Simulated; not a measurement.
# Mn2O3, a composed functional: a self-consistent calculation at fixed positions

Program: an electronic-structure code (development build), plane waves with its own PAW datasets. The cell is a crystal's, with a point defect. It was generated, and needn't be a real material.

## Input

Lengths are in Å, energies in eV and positions fractional. Keys for the starting density, mixing and convergence are left out.

```yaml
crystal:
  lattice:
    - [2.696202, 4.65843, -0.012381]
    - [-2.687438, 4.65337, -0.005829]
    - [-0.004406, -0.00707, 3.58793]
  atoms:
    - { symbol: Mn, position: [0.331257, 0.335932, 0.546985], spin: 4.5 }
    - { symbol: Mn, position: [0.651607, 0.666406, 0.485066], spin: 4.5 }
    - { symbol: O, position: [0.522267, 0.492007, 0.006371] }
    - { symbol: O, position: [0.477898, 0.014355, 0.01842] }
    - { symbol: O, position: [0.973852, 0.487182, 0.97143] }
kpoints:
  mp_grid: { grid: [4, 4, 5], shift: [0.0, 0.0, 0.0] }
magnetization:
  spin_polarized: true
scf:
  occupations: { method: fermi_dirac }
hamiltonian:
  pseudopotentials: { kind: paw }
  xc:
    exchange: { pbe: { weight: 1.0, kappa: 0.751, mu: 0.245 } }
    correlation: lda
basis:
  ecutwfc: 420
```

## Result

- Free energy: -9592.8161 eV per cell, -1918.5632 eV per atom (its zero depends on the PAW datasets)
- Energy extrapolated to zero smearing: -9592.7679 eV per cell
- Valence electrons: 48
- k-points at the start of the run: 42
- Spin: collinear
- Total spin moment of the cell: about 8.0 μB

Electrons near each atom are the smooth valence density's integral over a sphere (radii in Å: Mn 1.40, O 0.95). The spheres may overlap, only waves up to 11 Å⁻¹ are summed, and the values aren't ionic charges. The spin moments are the program's own, from other spheres that don't overlap.

| Atom | Electrons | Spin moment, μB |
|---|---|---|
| Mn 1 | 13.66 | 4.01 |
| Mn 2 | 13.70 | 3.95 |
| O 3 | 5.45 | -0.29 |
| O 4 | 5.44 | -0.30 |
| O 5 | 5.43 | -0.36 |

Long-wave Fourier components of the smooth valence density, as the integral over the cell of the density times exp(-iG·r), in electrons:

| h k l | d, Å | Re | Im |
|---|---|---|---|
| 1 0 0 | 4.665 | -18.6 | 0.17 |
| 0 1 0 | 4.657 | -17.9 | -1.12 |
| 1 1 0 | 4.656 | -16.5 | -2.58 |
| 0 0 1 | 3.588 | -6.92 | 2.34 |
| 1 0 -1 | 2.849 | 3.03 | 0.35 |
| 1 1 -1 | 2.847 | 8.04 | 0.66 |
| 0 1 1 | 2.842 | 8.99 | -3.47 |
| 0 1 -1 | 2.842 | 2.40 | 0.81 |
| 1 0 1 | 2.838 | 9.25 | 1.48 |
| 1 1 1 | 2.837 | 1.61 | -2.32 |
| 1 -1 0 | 2.692 | 15.1 | -0.86 |
| 2 1 0 | 2.691 | 15.3 | 1.97 |
| 1 2 0 | 2.687 | 14.8 | 2.37 |
| 2 0 0 | 2.332 | 2.94 | 0.38 |

This state isn't known to be the ground state.
